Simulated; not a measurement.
# ErO4Bi2Cl, PBE: a self-consistent calculation at fixed positions

Program: an electronic-structure code (development build), plane waves with its own PAW datasets. The cell matches entry 1526503 of the Crystallography Open Database, at 1.015 times its volume per atom.

## Input

Lengths are in Å, energies in eV and positions fractional. Keys for the starting density, mixing and convergence are left out.

```yaml
crystal:
  lattice:
    - [3.860413, 0.0, 0.0]
    - [0.0, 3.860413, 0.0]
    - [0.0, 0.0, 8.921168]
  atoms:
    - { symbol: Er, position: [0.0, 0.0, 0.0] }
    - { symbol: O, position: [0.5, 0.0, 0.848] }
    - { symbol: O, position: [0.0, 0.5, 0.848] }
    - { symbol: O, position: [0.5, 0.0, 0.152] }
    - { symbol: O, position: [0.0, 0.5, 0.152] }
    - { symbol: Bi, position: [0.5, 0.5, 0.7196] }
    - { symbol: Bi, position: [0.5, 0.5, 0.2804] }
    - { symbol: Cl, position: [0.0, 0.0, 0.5] }
kpoints:
  mp_grid: { grid: [5, 5, 2], shift: [0.0, 0.0, 0.5] }
magnetization:
  spin_polarized: false
scf:
  occupations: { method: fermi_dirac }
  lower_state_search: "off"
hamiltonian:
  pseudopotentials: { kind: paw }
  xc: pbe
basis:
  ecutwfc: 420
```

## Result

- Free energy: -40233.2549 eV per cell, -5029.1569 eV per atom (its zero depends on the PAW datasets)
- Energy extrapolated to zero smearing: -40232.9628 eV per cell
- Valence electrons: 83
- k-points at the start of the run: 6
- Spin: not polarised

Electrons near each atom are the smooth valence density's integral over a sphere (radii in Å: Er 1.40, O 0.95, Bi 1.40, Cl 1.28). The spheres may overlap, only waves up to 11 Å⁻¹ are summed, and the values aren't ionic charges.

| Atom | Electrons |
|---|---|
| Er 1 | 20.03 |
| O 2 | 5.68 |
| O 3 | 5.68 |
| O 4 | 5.68 |
| O 5 | 5.68 |
| Bi 6 | 12.72 |
| Bi 7 | 12.72 |
| Cl 8 | 6.19 |

Long-wave Fourier components of the smooth valence density, as its integral over the cell times exp(-iG·r), in electrons:

| h k l | d, Å | Re | Im |
|---|---|---|---|
| 0 0 1 | 8.921 | 22.5 | 0.00 |
| 0 0 2 | 4.461 | -4.12 | 0.00 |
| 0 1 0 | 3.860 | 1.92 | 0.00 |
| 1 0 0 | 3.860 | 1.92 | 0.00 |
| 0 1 1 | 3.543 | 15.2 | 0.00 |
| 0 1 -1 | 3.543 | 15.2 | 0.00 |
| 1 0 1 | 3.543 | 15.2 | 0.00 |
| 1 0 -1 | 3.543 | 15.2 | 0.00 |
| 0 0 3 | 2.974 | 2.10 | 0.00 |
| 0 1 2 | 2.919 | 31.7 | 0.00 |
| 0 1 -2 | 2.919 | 31.7 | 0.00 |
| 1 0 2 | 2.919 | 31.7 | 0.00 |
| 1 0 -2 | 2.919 | 31.7 | 0.00 |
| 1 1 0 | 2.730 | 13.8 | 0.00 |

This state isn't known to be the ground state.
